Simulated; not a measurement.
# Mo2O8Ag4, PBE: a self-consistent calculation at fixed positions

Program: an electronic-structure code (development build), plane waves with its own PAW datasets. The cell is a slab in vacuum. It was generated, and needn't be a real material.

## Input

Lengths are in Å, energies in eV and positions fractional. Keys for the starting density, mixing and convergence are left out.

```yaml
crystal:
  lattice:
    - [6.543572, 0.0, 0.0]
    - [-3.541228, 5.690505, 0.0]
    - [0.0, 0.0, 12.804863]
  atoms:
    - { symbol: Mo, position: [0.167156, 0.831641, 0.210568] }
    - { symbol: Mo, position: [0.481372, 0.485714, 0.32302] }
    - { symbol: O, position: [0.66006, 0.823638, 0.365352] }
    - { symbol: O, position: [0.998874, 0.997746, 0.161856] }
    - { symbol: O, position: [0.164444, 0.322637, 0.369522] }
    - { symbol: O, position: [0.161982, 0.828304, 0.368296] }
    - { symbol: O, position: [0.660055, 0.323237, 0.37212] }
    - { symbol: O, position: [0.994395, 0.500682, 0.163699] }
    - { symbol: O, position: [0.491329, 0.486514, 0.155489] }
    - { symbol: O, position: [0.503922, 0.003457, 0.157996] }
    - { symbol: Ag, position: [0.669774, 0.337162, 0.053909] }
    - { symbol: Ag, position: [0.164307, 0.333084, 0.054639] }
    - { symbol: Ag, position: [0.826532, 0.166414, 0.264855] }
    - { symbol: Ag, position: [0.671801, 0.83655, 0.053402] }
kpoints:
  mp_grid: { grid: [3, 3, 1], shift: [0.5, 0.0, 0.0] }
magnetization:
  spin_polarized: false
scf:
  occupations: { method: methfessel_paxton, width: 0.0516 }
  lower_state_search: "off"
hamiltonian:
  pseudopotentials: { kind: paw }
  xc: pbe
basis:
  ecutwfc: 420
```

## Result

- Free energy: -44801.0743 eV per cell, -3200.0767 eV per atom (its zero depends on the PAW datasets)
- Energy extrapolated to zero smearing: -44801.0729 eV per cell
- Valence electrons: 152
- k-points at the start of the run: 5
- Spin: not polarised

Electrons near each atom are the smooth valence density's integral over a sphere (radii in Å: Mo 1.40, O 0.95, Ag 1.40). The spheres may overlap, only waves up to 11 Å⁻¹ are summed, and the values aren't ionic charges.

| Atom | Electrons |
|---|---|
| Mo 1 | 12.61 |
| Mo 2 | 12.65 |
| O 3 | 5.45 |
| O 4 | 5.54 |
| O 5 | 5.54 |
| O 6 | 5.34 |
| O 7 | 5.41 |
| O 8 | 5.57 |
| O 9 | 5.54 |
| O 10 | 5.57 |
| Ag 11 | 17.88 |
| Ag 12 | 17.88 |
| Ag 13 | 17.88 |
| Ag 14 | 17.85 |

Long-wave Fourier components of the smooth valence density, as the integral over the cell of the density times exp(-iG·r), in electrons:

| h k l | d, Å | Re | Im |
|---|---|---|---|
| 0 0 1 | 12.805 | 44.2 | -99.2 |
| 0 0 2 | 6.402 | -5.50 | -23.4 |
| 1 -1 0 | 5.787 | 5.22 | 18.6 |
| 0 1 0 | 5.691 | -5.47 | -20.6 |
| 1 0 0 | 5.556 | -5.39 | 18.6 |
| 1 -1 1 | 5.274 | 11.8 | 11.0 |
| 1 -1 -1 | 5.274 | -6.74 | 8.26 |
| 0 1 1 | 5.200 | -13.2 | -10.3 |
| 0 1 -1 | 5.200 | 8.29 | -8.22 |
| 1 0 1 | 5.097 | 7.13 | 10.0 |
| 1 0 -1 | 5.097 | -10.5 | 11.5 |
| 1 -1 2 | 4.293 | 13.9 | 8.68 |
| 1 -1 -2 | 4.293 | 10.9 | 0.92 |
| 0 0 3 | 4.268 | 26.8 | -31.1 |

This state isn't known to be the ground state.
